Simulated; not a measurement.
# VN, a composed functional: a self-consistent calculation at fixed positions

Program: an electronic-structure code (development build), plane waves with its own PAW datasets. The cell is a known structure type with other elements put in, then strained and with its atoms displaced. It was generated, and needn't be a real material.

## Input

Lengths are in Å, energies in eV and positions fractional. Keys for the starting density, mixing and convergence are left out.

```yaml
crystal:
  lattice:
    - [-0.069366, 2.172016, 2.182216]
    - [2.155534, -0.007634, 2.120484]
    - [2.138789, 2.093538, 0.009112]
  atoms:
    - { symbol: V, position: [0.014394, 0.995379, 0.949069], spin: 2.0 }
    - { symbol: "N", position: [0.551057, 0.403318, 0.404074] }
kpoints:
  mp_grid: { grid: [7, 7, 7], shift: [0, 0, 0] }
magnetization:
  spin_polarized: true
scf:
  occupations: { method: fermi_dirac }
hamiltonian:
  pseudopotentials: { kind: paw }
  xc:
    exchange: pbe
    correlation: pbe
    exx: { coeff: 0.149, omega: 0.142 }
basis:
  ecutwfc: 420
```

## Result

- Free energy: -3297.0306 eV per cell, -1648.5153 eV per atom (its zero depends on the PAW datasets)
- Energy extrapolated to zero smearing: -3297.0213 eV per cell
- Valence electrons: 18
- k-points at the start of the run: 172
- Spin: collinear
- Total spin moment of the cell: about 1.9 μB

Electrons near each atom are the smooth valence density's integral over a sphere (radii in Å: V 1.40, N 1.02). The spheres may overlap, only waves up to 11 Å⁻¹ are summed, and the values aren't ionic charges. The spin moments are the program's own, from other spheres that don't overlap.

| Atom | Electrons | Spin moment, μB |
|---|---|---|
| V 1 | 12.69 | 1.40 |
| N 2 | 5.00 | -0.07 |

Long-wave Fourier components of the smooth valence density, as its integral over the cell times exp(-iG·r), in electrons:

| h k l | d, Å | Re | Im |
|---|---|---|---|
| 1 0 0 | 2.569 | 4.50 | 0.30 |
| 0 1 0 | 2.472 | 4.80 | -1.47 |
| 1 1 1 | 2.462 | 5.11 | -0.43 |
| 0 0 1 | 2.447 | 4.39 | 0.61 |
| 0 1 1 | 2.180 | 6.71 | 4.39 |
| 1 1 0 | 2.146 | 8.40 | 0.29 |
| 1 0 1 | 2.135 | 8.28 | 2.06 |
| 1 -1 0 | 1.556 | 4.65 | -1.40 |
| 1 0 -1 | 1.547 | 4.22 | -2.44 |
| 2 1 1 | 1.538 | 4.80 | 1.26 |
| 1 2 1 | 1.512 | 3.73 | 2.14 |
| 1 1 2 | 1.496 | 3.17 | 3.05 |
| 0 1 -1 | 1.489 | 4.57 | -1.06 |
| 1 -1 -1 | 1.338 | 2.60 | -0.64 |

This state isn't known to be the ground state.
